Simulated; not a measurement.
# Sr2Mg2F8, r2SCAN: a self-consistent calculation at fixed positions

Program: an electronic-structure code (development build), plane waves with its own PAW datasets. The cell matches entry 7218677 of the Crystallography Open Database, at 0.996 times its volume per atom.

## Input

Lengths are in Å, energies in eV and positions fractional. Keys for the starting density, mixing and convergence are left out.

```yaml
crystal:
  lattice:
    - [3.932218, 0.0, 0.0]
    - [1.966109, -7.235202, 0.0]
    - [0.0, 0.0, -5.631152]
  atoms:
    - { symbol: Sr, position: [0.34183, 0.31634, 0.95382] }
    - { symbol: Sr, position: [0.65817, 0.68366, 0.45382] }
    - { symbol: Mg, position: [0.9165, 0.167, 0.4052] }
    - { symbol: Mg, position: [0.0835, 0.833, 0.9052] }
    - { symbol: F, position: [0.8398, 0.3204, 0.687] }
    - { symbol: F, position: [0.1602, 0.6796, 0.187] }
    - { symbol: F, position: [0.0327, 0.9346, 0.5709] }
    - { symbol: F, position: [0.9673, 0.0654, 0.0709] }
    - { symbol: F, position: [0.7999, 0.4002, 0.2131] }
    - { symbol: F, position: [0.2001, 0.5998, 0.7131] }
    - { symbol: F, position: [0.4157, 0.1686, 0.387] }
    - { symbol: F, position: [0.5843, 0.8314, 0.887] }
kpoints:
  mp_grid: { grid: [5, 3, 3], shift: [0.5, 0.5, 0.0] }
magnetization:
  spin_polarized: false
scf:
  occupations: { method: fermi_dirac }
  lower_state_search: "off"
hamiltonian:
  pseudopotentials: { kind: paw }
  xc: r2scan
basis:
  ecutwfc: 500
```

## Result

- Free energy: -17466.1172 eV per cell, -1455.5098 eV per atom (its zero depends on the PAW datasets)
- Energy extrapolated to zero smearing: -17466.1172 eV per cell
- Valence electrons: 96
- k-points at the start of the run: 16
- Spin: not polarised

Electrons near each atom are the smooth valence density's integral over a sphere (radii in Å: Sr 1.40, Mg 1.40, F 0.96). The spheres may overlap, only waves up to 11 Å⁻¹ are summed, and the values aren't ionic charges.

| Atom | Electrons |
|---|---|
| Sr 1 | 8.00 |
| Sr 2 | 8.00 |
| Mg 3 | 10.08 |
| Mg 4 | 10.08 |
| F 5 | 6.78 |
| F 6 | 6.78 |
| F 7 | 6.80 |
| F 8 | 6.80 |
| F 9 | 6.79 |
| F 10 | 6.79 |
| F 11 | 6.79 |
| F 12 | 6.79 |

Long-wave Fourier components of the smooth valence density, as its integral over the cell times exp(-iG·r), in electrons:

| h k l | d, Å | Re | Im |
|---|---|---|---|
| 0 1 0 | 7.235 | 4.57 | 0.00 |
| 0 1 1 | 4.444 | -10.6 | 6.71 |
| 0 1 -1 | 4.444 | 10.6 | 6.71 |
| 1 0 0 | 3.795 | 18.8 | 0.00 |
| 1 1 0 | 3.795 | 18.8 | 0.00 |
| 0 2 0 | 3.618 | -17.2 | 0.00 |
| 1 0 1 | 3.147 | 5.30 | -8.62 |
| 1 0 -1 | 3.147 | -5.30 | -8.62 |
| 1 1 1 | 3.147 | -5.30 | 8.62 |
| 1 1 -1 | 3.147 | 5.30 | 8.62 |
| 1 2 0 | 3.048 | -1.54 | 0.00 |
| 1 -1 0 | 3.048 | -1.54 | 0.00 |
| 0 2 1 | 3.044 | -16.4 | 15.9 |
| 0 2 -1 | 3.044 | 16.4 | 15.9 |

This state isn't known to be the ground state.
